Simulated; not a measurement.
# F12K2Nb2, a composed functional: a self-consistent calculation at fixed positions

Program: an electronic-structure code (development build), plane waves with its own PAW datasets. The cell is a slab in vacuum. It was generated, and needn't be a real material.

## Input

Lengths are in Å, energies in eV and positions fractional. Keys for the starting density, mixing and convergence are left out.

```yaml
crystal:
  lattice:
    - [5.119546, 0.0, 0.0]
    - [-0.169565, 10.157603, 0.0]
    - [0.0, 0.0, 12.474451]
  atoms:
    - { symbol: F, position: [0.137838, 0.125229, 0.094065] }
    - { symbol: F, position: [0.75062, 0.895108, 0.023538] }
    - { symbol: F, position: [0.882841, 0.109234, 0.253513] }
    - { symbol: F, position: [0.292318, 0.879278, 0.314187] }
    - { symbol: F, position: [0.147776, 0.616958, 0.265759] }
    - { symbol: F, position: [0.719416, 0.380357, 0.321089] }
    - { symbol: F, position: [0.86722, 0.611126, 0.09177] }
    - { symbol: F, position: [0.29019, 0.396964, 0.034378] }
    - { symbol: F, position: [0.717285, 0.251944, 0.081721] }
    - { symbol: F, position: [0.727279, 0.744059, 0.260933] }
    - { symbol: F, position: [0.286226, 0.236603, 0.259792] }
    - { symbol: F, position: [0.276541, 0.740029, 0.084835] }
    - { symbol: K, position: [0.50491, 0.988309, 0.185004] }
    - { symbol: K, position: [0.509951, 0.485704, 0.178006] }
    - { symbol: Nb, position: [0.022393, 0.22692, 0.384923] }
    - { symbol: Nb, position: [0.040407, 0.736709, 0.390613] }
kpoints:
  mp_grid: { grid: [4, 2, 1], shift: [0.0, 0.0, 0.0] }
magnetization:
  spin_polarized: false
scf:
  occupations: { method: fermi_dirac, width: 0.1494 }
  lower_state_search: "off"
hamiltonian:
  pseudopotentials: { kind: paw }
  xc:
    exchange: { pbe: { weight: 1.0, kappa: 1.03, mu: 0.2737 } }
    correlation: { pbe: { weight: 1.0, beta: 0.0338 } }
basis:
  ecutwfc: 420
```

## Result

- Free energy: -22115.4378 eV per cell, -1382.2149 eV per atom (its zero depends on the PAW datasets)
- Energy extrapolated to zero smearing: -22114.2581 eV per cell
- Valence electrons: 128
- k-points at the start of the run: 6
- Spin: not polarised

Electrons near each atom are the smooth valence density's integral over a sphere (radii in Å: F 0.96, K 1.40, Nb 1.40). The spheres may overlap, only waves up to 11 Å⁻¹ are summed, and the values aren't ionic charges.

| Atom | Electrons |
|---|---|
| F 1 | 6.39 |
| F 2 | 6.40 |
| F 3 | 6.58 |
| F 4 | 6.63 |
| F 5 | 6.59 |
| F 6 | 6.59 |
| F 7 | 6.40 |
| F 8 | 6.42 |
| F 9 | 6.38 |
| F 10 | 6.55 |
| F 11 | 6.58 |
| F 12 | 6.38 |
| K 13 | 7.91 |
| K 14 | 7.93 |
| Nb 15 | 10.89 |
| Nb 16 | 10.91 |

Long-wave Fourier components of the smooth valence density, as its integral over the cell times exp(-iG·r), in electrons:

| h k l | d, Å | Re | Im |
|---|---|---|---|
| 0 0 1 | 12.475 | 19.3 | -88.8 |
| 0 1 0 | 10.158 | 0.24 | -0.14 |
| 0 1 1 | 7.877 | -1.47 | -1.36 |
| 0 1 -1 | 7.877 | -0.59 | -0.49 |
| 0 0 2 | 6.237 | -17.8 | -5.52 |
| 0 1 2 | 5.315 | -3.06 | 1.62 |
| 0 1 -2 | 5.315 | -0.23 | -1.22 |
| 1 0 0 | 5.119 | 12.8 | -3.63 |
| 0 2 0 | 5.079 | -23.4 | -4.43 |
| 1 0 1 | 4.736 | -18.2 | -2.84 |
| 1 0 -1 | 4.736 | -12.1 | 9.52 |
| 0 2 1 | 4.704 | 4.60 | 15.6 |
| 0 2 -1 | 4.704 | 20.9 | -14.0 |
| 1 -1 0 | 4.602 | 0.36 | -0.51 |

This state isn't known to be the ground state.
